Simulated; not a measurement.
# Nb2H4, PBE: a self-consistent calculation at fixed positions

Program: an electronic-structure code (development build), plane waves with its own PAW datasets. The cell is strained, with displaced atoms. It was generated, and needn't be a real material.

## Input

Lengths are in Å, energies in eV and positions fractional. Keys for the starting density, mixing and convergence are left out.

```yaml
crystal:
  lattice:
    - [-2.334325, 4.635901, 2.358458]
    - [2.272719, 0.016287, 2.264277]
    - [2.309484, 2.315769, -0.020478]
  atoms:
    - { symbol: Nb, position: [0.997238, 0.99721, 0.981048] }
    - { symbol: Nb, position: [0.516244, 0.56391, 0.979449] }
    - { symbol: H, position: [0.12228, 0.324833, 0.258695] }
    - { symbol: H, position: [0.625598, 0.886444, 0.239129] }
    - { symbol: H, position: [0.379683, 0.193235, 0.758047] }
    - { symbol: H, position: [0.870641, 0.657889, 0.750408] }
kpoints:
  mp_grid: { grid: [4, 7, 7], shift: [0.5, 0.0, 0.0] }
magnetization:
  spin_polarized: false
scf:
  occupations: { method: fermi_dirac }
  lower_state_search: "off"
hamiltonian:
  pseudopotentials: { kind: paw }
  xc: pbe
basis:
  ecutwfc: 420
```

## Result

- Free energy: -9169.2220 eV per cell, -1528.2037 eV per atom (its zero depends on the PAW datasets)
- Energy extrapolated to zero smearing: -9169.1855 eV per cell
- Valence electrons: 30
- k-points at the start of the run: 98
- Spin: not polarised

Electrons near each atom are the smooth valence density's integral over a sphere (radii in Å: Nb 1.40, H 0.66). The spheres may overlap, only waves up to 11 Å⁻¹ are summed, and the values aren't ionic charges.

| Atom | Electrons |
|---|---|
| Nb 1 | 11.45 |
| Nb 2 | 11.47 |
| H 3 | 0.73 |
| H 4 | 0.76 |
| H 5 | 0.72 |
| H 6 | 0.76 |

Long-wave Fourier components of the smooth valence density, as its integral over the cell times exp(-iG·r), in electrons:

| h k l | d, Å | Re | Im |
|---|---|---|---|
| 1 0 0 | 5.393 | 0.03 | 1.31 |
| 1 0 1 | 2.788 | -0.16 | 0.71 |
| 0 1 1 | 2.764 | 0.14 | 2.21 |
| 0 1 0 | 2.742 | 0.56 | 2.31 |
| 2 0 0 | 2.696 | 11.8 | -1.01 |
| 0 0 1 | 2.680 | 11.7 | 1.47 |
| 1 1 1 | 2.649 | 10.5 | -1.16 |
| 1 -1 0 | 2.624 | 11.7 | 1.73 |
| 2 0 1 | 2.313 | 7.37 | 0.39 |
| 1 -1 -1 | 2.306 | 7.41 | 0.01 |
| 1 1 0 | 2.297 | 6.86 | -1.94 |
| 1 0 -1 | 2.139 | 0.04 | 0.62 |
| 2 1 1 | 2.118 | 0.44 | 2.72 |
| 2 -1 0 | 2.102 | 0.16 | -0.85 |

This state isn't known to be the ground state.
